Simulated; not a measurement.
# As2Fe2, PBE with spin-orbit coupling: a self-consistent calculation at fixed positions

Program: an electronic-structure code (development build), plane waves with its own PAW datasets. The cell is a known structure type with other elements put in, at an estimated volume. It was generated, and needn't be a real material.

## Input

Lengths are in Å, energies in eV and positions fractional. Keys for the starting density, mixing and convergence are left out.

```yaml
crystal:
  lattice:
    - [0.0, 3.26023999, 0.0]
    - [3.26023999, 0.0, 0.0]
    - [1.63012049, 1.63012049, -5.5160661]
  atoms:
    - { symbol: As, position: [0.416, 0.416, 0.168] }
    - { symbol: As, position: [0.166, 0.666, 0.668] }
    - { symbol: Fe, position: [0.0, 0.0, 0.0], spin: 4, spin_axis: [0.16111, 0.84907, 0.50311] }
    - { symbol: Fe, position: [0.75, 0.25, 0.5], spin: 4, spin_axis: [0.16111, 0.84907, 0.50311] }
kpoints:
  mp_grid: { grid: [6, 6, 3], shift: [0.5, 0.5, 0.0] }
magnetization:
  noncollinear: true
  spin_orbit: true
scf:
  occupations: { method: fermi_dirac, width: 0.062 }
hamiltonian:
  pseudopotentials: { kind: paw_fr }
  xc: pbe
basis:
  ecutwfc: 420
```

## Result

- Free energy: -18673.7837 eV per cell, -4668.4459 eV per atom (its zero depends on the PAW datasets)
- Energy extrapolated to zero smearing: -18673.7590 eV per cell
- Valence electrons: 62
- k-points at the start of the run: 108
- Spin: spinor wavefunctions
- Total spin moment of the cell: about (1.9, 2.8, -0.1) μB

Electrons near each atom are the smooth valence density's integral over a sphere (radii in Å: As 1.40, Fe 1.40). The spheres may overlap, only waves up to 11 Å⁻¹ are summed, and the values aren't ionic charges. The spin moments are the program's own, under a smooth weight round each atom that overlaps its neighbours', so an atom can show some of a neighbour's spin and they needn't add up to the total.

| Atom | Electrons | Spin moment (x, y, z), μB |
|---|---|---|
| As 1 | 14.32 | -0.01, -0.01, 0.00 |
| As 2 | 14.32 | -0.01, -0.01, 0.00 |
| Fe 3 | 15.82 | 0.93, 1.40, -0.04 |
| Fe 4 | 15.82 | 0.92, 1.41, -0.04 |

Long-wave Fourier components of the smooth valence density, as its integral over the cell times exp(-iG·r), in electrons:

| h k l | d, Å | Re | Im |
|---|---|---|---|
| 0 1 1 | 3.127 | -2.34 | 7.98 |
| 1 0 1 | 3.127 | 7.98 | 2.34 |
| 0 1 0 | 3.127 | -2.34 | -7.98 |
| 1 0 0 | 3.127 | 7.98 | -2.34 |
| 0 0 2 | 2.758 | 11.9 | -16.2 |
| 0 1 2 | 2.439 | 18.7 | -1.46 |
| 1 0 2 | 2.439 | 1.46 | 18.7 |
| 0 1 -1 | 2.439 | 18.7 | 1.46 |
| 1 0 -1 | 2.439 | 1.46 | -18.7 |
| 1 1 2 | 2.127 | 25.2 | -13.2 |
| 1 -1 1 | 2.127 | 25.2 | -13.2 |
| 1 -1 -1 | 2.127 | 25.2 | 13.2 |
| 1 1 0 | 2.127 | 25.2 | 13.2 |
| 0 1 3 | 1.827 | 10.2 | 16.4 |

This state isn't known to be the ground state.
